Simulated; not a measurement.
# I6PdRb2, PBE: a self-consistent calculation at fixed positions

Program: an electronic-structure code (development build), plane waves with its own PAW datasets. The cell is strained, with displaced atoms. It was generated, and needn't be a real material.

## Input

Lengths are in Å, energies in eV and positions fractional. Keys for the starting density, mixing and convergence are left out.

```yaml
crystal:
  lattice:
    - [-0.012888, 5.571231, 5.563948]
    - [5.648756, -0.042082, 5.593142]
    - [5.661876, 5.613546, -0.055202]
  atoms:
    - { symbol: I, position: [0.753068, 0.2311, 0.25132] }
    - { symbol: I, position: [0.222502, 0.76216, 0.237235] }
    - { symbol: I, position: [0.242517, 0.771416, 0.751741] }
    - { symbol: I, position: [0.772864, 0.232559, 0.755946] }
    - { symbol: I, position: [0.257017, 0.222518, 0.767133] }
    - { symbol: I, position: [0.765543, 0.743292, 0.251695] }
    - { symbol: Pd, position: [0.999755, 0.988251, 0.004816] }
    - { symbol: Rb, position: [0.267141, 0.257559, 0.246186] }
    - { symbol: Rb, position: [0.748467, 0.754694, 0.764543] }
kpoints:
  mp_grid: { grid: [3, 3, 3], shift: [0.5, 0.5, 0.5] }
magnetization:
  spin_polarized: false
scf:
  occupations: { method: fermi_dirac }
  lower_state_search: "off"
hamiltonian:
  pseudopotentials: { kind: paw }
  xc: pbe
total_charge: 1
basis:
  ecutwfc: 420
```

## Result

- Free energy: -58596.7895 eV per cell, -6510.7544 eV per atom (its zero depends on the PAW datasets)
- Energy extrapolated to zero smearing: -58596.6903 eV per cell
- Valence electrons: 137
- k-points at the start of the run: 14
- Spin: not polarised

Electrons near each atom are the smooth valence density's integral over a sphere (radii in Å: I 1.40, Pd 1.40, Rb 1.40). The spheres may overlap, only waves up to 11 Å⁻¹ are summed, and the values aren't ionic charges.

| Atom | Electrons |
|---|---|
| I 1 | 15.00 |
| I 2 | 15.04 |
| I 3 | 15.01 |
| I 4 | 15.02 |
| I 5 | 14.99 |
| I 6 | 15.00 |
| Pd 7 | 17.29 |
| Rb 8 | 7.43 |
| Rb 9 | 7.43 |

Long-wave Fourier components of the smooth valence density, as its integral over the cell times exp(-iG·r), in electrons:

| h k l | d, Å | Re | Im |
|---|---|---|---|
| 0 0 1 | 6.540 | 20.3 | -0.56 |
| 0 1 0 | 6.520 | 24.5 | 1.40 |
| 1 0 0 | 6.474 | 21.8 | 0.11 |
| 1 1 1 | 6.455 | 24.1 | 0.86 |
| 0 1 1 | 5.662 | 30.7 | 4.66 |
| 1 0 1 | 5.613 | 31.0 | -3.92 |
| 1 1 0 | 5.606 | 30.5 | 2.40 |
| 0 1 -1 | 3.997 | 0.48 | -2.54 |
| 1 0 -1 | 3.993 | -0.13 | -0.19 |
| 1 -1 0 | 3.986 | 0.62 | -5.95 |
| 1 1 2 | 3.986 | 0.33 | -4.99 |
| 1 2 1 | 3.974 | 0.51 | -0.24 |
| 2 1 1 | 3.937 | 0.90 | -0.26 |
| 0 1 2 | 3.417 | 10.1 | 0.39 |

This state isn't known to be the ground state.
